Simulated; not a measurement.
# Pd3Tl3Dy3, PBE: a self-consistent calculation at fixed positions

Program: an electronic-structure code (development build), plane waves with its own PAW datasets. The cell is strained, with displaced atoms. It was generated, and needn't be a real material.

## Input

Lengths are in Å, energies in eV and positions fractional. Keys for the starting density, mixing and convergence are left out.

```yaml
crystal:
  lattice:
    - [7.720189, -0.024583, -0.062039]
    - [-3.881384, 6.820009, 0.047565]
    - [-0.029975, 0.009231, 3.759534]
  atoms:
    - { symbol: Pd, position: [0.996099, 0.000643, 0.470587], spin: 1.0 }
    - { symbol: Pd, position: [0.337225, 0.651838, 0.97568], spin: -1.0 }
    - { symbol: Pd, position: [0.656972, 0.329932, 0.976457], spin: 1.0 }
    - { symbol: Tl, position: [0.247055, 0.006931, 0.97672], spin: 0.0 }
    - { symbol: Tl, position: [0.761839, 0.760043, 0.010747], spin: 0.0 }
    - { symbol: Tl, position: [0.00452, 0.243238, 0.982347], spin: 0.0 }
    - { symbol: Dy, position: [0.556598, 0.97835, 0.56084], spin: -5.0 }
    - { symbol: Dy, position: [0.46374, 0.436702, 0.493848], spin: 5.0 }
    - { symbol: Dy, position: [0.001231, 0.586839, 0.502618], spin: -5.0 }
kpoints:
  mp_grid: { grid: [3, 3, 5], shift: [0.0, 0.5, 0.0] }
magnetization:
  spin_polarized: true
scf:
  occupations: { method: fermi_dirac, width: 0.012 }
hamiltonian:
  pseudopotentials: { kind: paw }
  xc: pbe
basis:
  ecutwfc: 420
```

## Result

- Free energy: -87071.3678 eV per cell, -9674.5964 eV per atom (its zero depends on the PAW datasets)
- Energy extrapolated to zero smearing: -87071.3616 eV per cell
- Valence electrons: 153
- k-points at the start of the run: 23
- Spin: collinear
- Total spin moment of the cell: about -4.7 μB

Electrons near each atom are the smooth valence density's integral over a sphere (radii in Å: Pd 1.40, Tl 1.40, Dy 1.40). The spheres may overlap, only waves up to 11 Å⁻¹ are summed, and the values aren't ionic charges. The spin moments are the program's own, from other spheres that don't overlap.

| Atom | Electrons | Spin moment, μB |
|---|---|---|
| Pd 1 | 17.57 | 0.00 |
| Pd 2 | 17.35 | 0.00 |
| Pd 3 | 17.37 | 0.01 |
| Tl 4 | 11.49 | 0.00 |
| Tl 5 | 11.55 | 0.00 |
| Tl 6 | 11.45 | 0.00 |
| Dy 7 | 17.85 | -4.59 |
| Dy 8 | 17.89 | 4.61 |
| Dy 9 | 17.80 | -4.60 |

Long-wave Fourier components of the smooth valence density, as its integral over the cell times exp(-iG·r), in electrons:

| h k l | d, Å | Re | Im |
|---|---|---|---|
| 0 1 0 | 6.808 | -2.56 | 3.21 |
| 1 -1 0 | 6.733 | 1.61 | -2.85 |
| 1 0 0 | 6.697 | -5.16 | 1.77 |
| 1 -2 0 | 3.923 | 16.4 | 11.0 |
| 1 1 0 | 3.902 | 17.6 | 5.60 |
| 2 -1 0 | 3.860 | 16.3 | -2.43 |
| 0 0 1 | 3.759 | -3.47 | 8.31 |
| 0 2 0 | 3.404 | 23.0 | -0.41 |
| 2 -2 0 | 3.367 | 15.9 | -1.96 |
| 2 0 0 | 3.349 | 30.2 | -2.42 |
| 1 -1 -1 | 3.305 | -3.02 | 12.7 |
| 0 1 1 | 3.297 | -5.23 | -2.42 |
| 1 0 -1 | 3.294 | -6.02 | 5.57 |
| 0 1 -1 | 3.284 | -6.14 | -6.48 |

This state isn't known to be the ground state. An open f shell has many self-consistent states, and a run often ends in a higher one.
